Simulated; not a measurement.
# Se2CeRb, a composed functional: a self-consistent calculation at fixed positions

Program: an electronic-structure code (development build), plane waves with its own PAW datasets. The cell is a known structure type with other elements put in, at an estimated volume. It was generated, and needn't be a real material.

## Input

Lengths are in Å, energies in eV and positions fractional. Keys for the starting density, mixing and convergence are left out.

```yaml
crystal:
  lattice:
    - [2.10695234, 3.64934128, 0.0]
    - [-2.10695234, 3.64934128, 0.0]
    - [0.0, -2.43289451, 7.86618219]
  atoms:
    - { symbol: Se, position: [0.23272, 0.23272, 0.69816] }
    - { symbol: Se, position: [0.76728, 0.76728, 0.30184] }
    - { symbol: Ce, position: [0.5, 0.5, 0.5] }
    - { symbol: Rb, position: [0.0, 0.0, 0.0] }
kpoints:
  mp_grid: { grid: [5, 5, 3], shift: [0.5, 0.5, 0.5] }
magnetization:
  spin_polarized: false
scf:
  occupations: { method: fermi_dirac }
  lower_state_search: "off"
hamiltonian:
  pseudopotentials: { kind: paw }
  xc: { exchange: { rpbe: 0.54, pbe: 0.46 }, correlation: vwn5 }
basis:
  ecutwfc: 420
```

## Result

- Free energy: -20989.8271 eV per cell, -5247.4568 eV per atom (its zero depends on the PAW datasets)
- Energy extrapolated to zero smearing: -20989.6731 eV per cell
- Valence electrons: 53
- k-points at the start of the run: 24
- Spin: not polarised

Electrons near each atom are the smooth valence density's integral over a sphere (radii in Å: Se 1.40, Ce 1.40, Rb 1.40). The spheres may overlap, only waves up to 11 Å⁻¹ are summed, and the values aren't ionic charges.

| Atom | Electrons |
|---|---|
| Se 1 | 15.24 |
| Se 2 | 15.24 |
| Ce 3 | 9.38 |
| Rb 4 | 7.46 |

Long-wave Fourier components of the smooth valence density, as its integral over the cell times exp(-iG·r), in electrons:

| h k l | d, Å | Re | Im |
|---|---|---|---|
| 0 0 1 | 7.866 | -12.1 | 0.00 |
| 0 0 2 | 3.933 | -8.21 | 0.00 |
| 1 0 0 | 3.607 | 1.82 | 0.00 |
| 0 1 0 | 3.607 | 1.82 | 0.00 |
| 1 1 -1 | 3.607 | 1.82 | 0.00 |
| 1 0 -1 | 3.486 | -12.8 | 0.00 |
| 0 1 -1 | 3.486 | -12.8 | 0.00 |
| 1 1 0 | 3.486 | -12.8 | 0.00 |
| 0 1 1 | 3.104 | 29.7 | 0.00 |
| 1 0 1 | 3.104 | 29.7 | 0.00 |
| 1 1 -2 | 3.104 | 29.7 | 0.00 |
| 1 0 -2 | 2.887 | 10.7 | 0.00 |
| 0 1 -2 | 2.887 | 10.7 | 0.00 |
| 1 1 1 | 2.887 | 10.7 | 0.00 |

This state isn't known to be the ground state.
